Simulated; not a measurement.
# CuI, r2SCAN: a self-consistent calculation at fixed positions

Program: an electronic-structure code (development build), plane waves with its own PAW datasets. The cell matches entry 1541523 of the Crystallography Open Database, at 1.024 times its volume per atom.

## Input

Lengths are in Å, energies in eV and positions fractional. Keys for the starting density, mixing and convergence are left out.

```yaml
crystal:
  lattice:
    - [0.0, 3.03998563, 3.03998563]
    - [3.03998563, 0.0, 3.03998563]
    - [3.03998563, 3.03998563, 0.0]
  atoms:
    - { symbol: Cu, position: [0.25, 0.25, 0.25] }
    - { symbol: I, position: [0.0, 0.0, 0.0] }
kpoints:
  mp_grid: { grid: [5, 5, 5], shift: [0.0, 0.0, 0.0] }
magnetization:
  spin_polarized: false
scf:
  occupations: { method: fermi_dirac }
  lower_state_search: "off"
hamiltonian:
  pseudopotentials: { kind: paw }
  xc: r2scan
basis:
  ecutwfc: 500
```

## Result

- Free energy: -14159.6335 eV per cell, -7079.8167 eV per atom (its zero depends on the PAW datasets)
- Energy extrapolated to zero smearing: -14159.6335 eV per cell
- Valence electrons: 36
- k-points at the start of the run: 10
- Spin: not polarised

Electrons near each atom are the smooth valence density's integral over a sphere (radii in Å: Cu 1.40, I 1.40). The spheres may overlap, only waves up to 11 Å⁻¹ are summed, and the values aren't ionic charges.

| Atom | Electrons |
|---|---|
| Cu 1 | 18.39 |
| I 2 | 15.22 |

Long-wave Fourier components of the smooth valence density, as its integral over the cell times exp(-iG·r), in electrons:

| h k l | d, Å | Re | Im |
|---|---|---|---|
| 0 0 1 | 3.510 | 11.4 | -15.5 |
| 0 1 0 | 3.510 | 11.4 | -15.5 |
| 1 0 0 | 3.510 | 11.4 | -15.5 |
| 1 1 1 | 3.510 | 11.4 | 15.5 |
| 0 1 1 | 3.040 | -4.48 | 0.00 |
| 1 0 1 | 3.040 | -4.48 | 0.00 |
| 1 1 0 | 3.040 | -4.48 | 0.00 |
| 0 1 -1 | 2.150 | 19.2 | 0.00 |
| 1 0 -1 | 2.150 | 19.2 | 0.00 |
| 1 1 2 | 2.150 | 19.2 | 0.00 |
| 1 2 1 | 2.150 | 19.2 | 0.00 |
| 1 -1 0 | 2.150 | 19.2 | 0.00 |
| 2 1 1 | 2.150 | 19.2 | 0.00 |
| 0 1 2 | 1.833 | 5.72 | 10.7 |

This state isn't known to be the ground state.
